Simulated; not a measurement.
# Ru4Hf3Zr, r2SCAN0: a self-consistent calculation at fixed positions

Program: an electronic-structure code (development build), plane waves with its own PAW datasets. The cell is a crystal's, with a point defect. It was generated, and needn't be a real material.

## Input

Lengths are in Å, energies in eV and positions fractional. Keys for the starting density, mixing and convergence are left out.

```yaml
crystal:
  lattice:
    - [3.165278, 3.202279, -3.238499]
    - [-3.299482, 3.342452, 3.244469]
    - [3.193119, -0.064117, 3.202223]
  atoms:
    - { symbol: Ru, position: [0.252492, 0.259195, 0.513767] }
    - { symbol: Ru, position: [0.744593, 0.761775, 0.477147] }
    - { symbol: Ru, position: [0.464478, 0.985029, 0.017173] }
    - { symbol: Ru, position: [0.012784, 0.523013, 0.009543] }
    - { symbol: Hf, position: [0.007451, 0.978065, 0.018294] }
    - { symbol: Hf, position: [0.510317, 0.507441, 0.984894] }
    - { symbol: Zr, position: [0.738265, 0.265446, 0.475005] }
    - { symbol: Hf, position: [0.262576, 0.750879, 0.511555] }
kpoints:
  mp_grid: { grid: [2, 2, 3], shift: [0, 0, 0] }
magnetization:
  spin_polarized: false
scf:
  occupations: { method: fermi_dirac }
hamiltonian:
  pseudopotentials: { kind: paw }
  xc: r2scan0
basis:
  ecutwfc: 500
```

## Result

The hybrid ran on the mesh above. Its free energy and density were then corrected to a 4×4×4 mesh, by adding the change that an r2SCAN run showed between the two meshes.

- Free energy: -74943.4591 eV per cell, -9367.9324 eV per atom (its zero depends on the PAW datasets)
- Valence electrons: 154
- k-points at the start of the run: 8
- Spin: not polarised

Electrons near each atom are the smooth valence density's integral over a sphere (radii in Å: Ru 1.40, Hf 1.40, Zr 1.40). The spheres may overlap, only waves up to 11 Å⁻¹ are summed, and the values aren't ionic charges.

| Atom | Electrons |
|---|---|
| Ru 1 | 15.30 |
| Ru 2 | 15.37 |
| Ru 3 | 15.41 |
| Ru 4 | 15.36 |
| Hf 5 | 24.17 |
| Hf 6 | 24.11 |
| Zr 7 | 10.08 |
| Hf 8 | 24.18 |

Long-wave Fourier components of the smooth valence density, as its integral over the cell times exp(-iG·r), in electrons:

| h k l | d, Å | Re | Im |
|---|---|---|---|
| 0 1 0 | 5.400 | -0.67 | 20.6 |
| 1 0 0 | 5.246 | -2.81 | -16.8 |
| 1 -1 0 | 4.576 | 12.7 | -4.78 |
| 0 0 1 | 4.521 | 12.8 | -3.09 |
| 0 1 -1 | 3.503 | -0.29 | -1.42 |
| 1 0 -1 | 3.467 | -1.63 | 12.7 |
| 0 1 1 | 3.431 | 0.72 | -10.5 |
| 1 0 1 | 3.384 | 7.12 | 5.75 |
| 1 1 0 | 3.270 | 20.3 | -1.83 |
| 1 -1 -1 | 3.222 | 19.9 | -7.95 |
| 1 -1 1 | 3.211 | 18.5 | -6.97 |
| 1 -2 0 | 2.798 | 2.25 | 7.26 |
| 2 -1 0 | 2.733 | 1.79 | 11.7 |
| 0 2 0 | 2.700 | 10.1 | 5.51 |

This state isn't known to be the ground state.
